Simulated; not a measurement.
# O6USb2, LDA: a self-consistent calculation at fixed positions

Program: an electronic-structure code (development build), plane waves with its own PAW datasets. The cell matches entry 1535300 of the Crystallography Open Database, at 1.000 times its volume per atom.

## Input

Lengths are in Å, energies in eV and positions fractional. Keys for the starting density, mixing and convergence are left out.

```yaml
crystal:
  lattice:
    - [6.745, 2.0017, 0.0]
    - [6.745, -2.0017, 0.0]
    - [1.2583, 0.0, -4.98556]
  atoms:
    - { symbol: O, position: [0.4171, 0.4171, 0.8339] }
    - { symbol: O, position: [0.5829, 0.5829, 0.1661] }
    - { symbol: O, position: [0.6963, 0.6963, 0.5987] }
    - { symbol: O, position: [0.3037, 0.3037, 0.4013] }
    - { symbol: U, position: [0.5, 0.5, 0.5] }
    - { symbol: O, position: [0.9309, 0.9309, 0.3798] }
    - { symbol: O, position: [0.0691, 0.0691, 0.6202] }
    - { symbol: Sb, position: [0.80844, 0.80844, 0.24275] }
    - { symbol: Sb, position: [0.19156, 0.19156, 0.75725] }
kpoints:
  mp_grid: { grid: [5, 5, 4], shift: [0.5, 0.5, 0.0] }
magnetization:
  spin_polarized: false
scf:
  occupations: { method: cold, width: 0.0699 }
  lower_state_search: "off"
hamiltonian:
  pseudopotentials: { kind: paw }
  xc: lda
basis:
  ecutwfc: 420
```

## Result

- Free energy: -29720.4738 eV per cell, -3302.2749 eV per atom (its zero depends on the PAW datasets)
- Energy extrapolated to zero smearing: -29720.4738 eV per cell
- Valence electrons: 80
- k-points at the start of the run: 33
- Spin: not polarised

Electrons near each atom are the smooth valence density's integral over a sphere (radii in Å: O 0.95, U 1.40, Sb 1.40). The spheres may overlap, only waves up to 11 Å⁻¹ are summed, and the values aren't ionic charges.

| Atom | Electrons |
|---|---|
| O 1 | 5.79 |
| O 2 | 5.79 |
| O 3 | 5.72 |
| O 4 | 5.72 |
| U 5 | 11.93 |
| O 6 | 5.72 |
| O 7 | 5.72 |
| Sb 8 | 13.33 |
| Sb 9 | 13.33 |

Long-wave Fourier components of the smooth valence density, as the integral over the cell of the density times exp(-iG·r), in electrons:

| h k l | d, Å | Re | Im |
|---|---|---|---|
| 1 1 0 | 6.540 | -3.90 | 0.00 |
| 0 0 1 | 4.986 | -19.6 | 0.00 |
| 1 1 1 | 4.536 | 11.3 | 0.00 |
| 0 1 0 | 3.828 | -2.89 | 0.00 |
| 1 0 0 | 3.828 | -2.89 | 0.00 |
| 1 1 -1 | 3.566 | -18.2 | 0.00 |
| 2 2 0 | 3.270 | 4.11 | 0.00 |
| 0 1 1 | 3.147 | 17.1 | 0.00 |
| 1 0 1 | 3.147 | 17.1 | 0.00 |
| 2 2 1 | 3.105 | -32.0 | 0.00 |
| 1 2 0 | 2.949 | -11.0 | 0.00 |
| 2 1 0 | 2.949 | -11.0 | 0.00 |
| 0 1 -1 | 2.936 | -19.3 | 0.00 |
| 1 0 -1 | 2.936 | -19.3 | 0.00 |

This state isn't known to be the ground state.
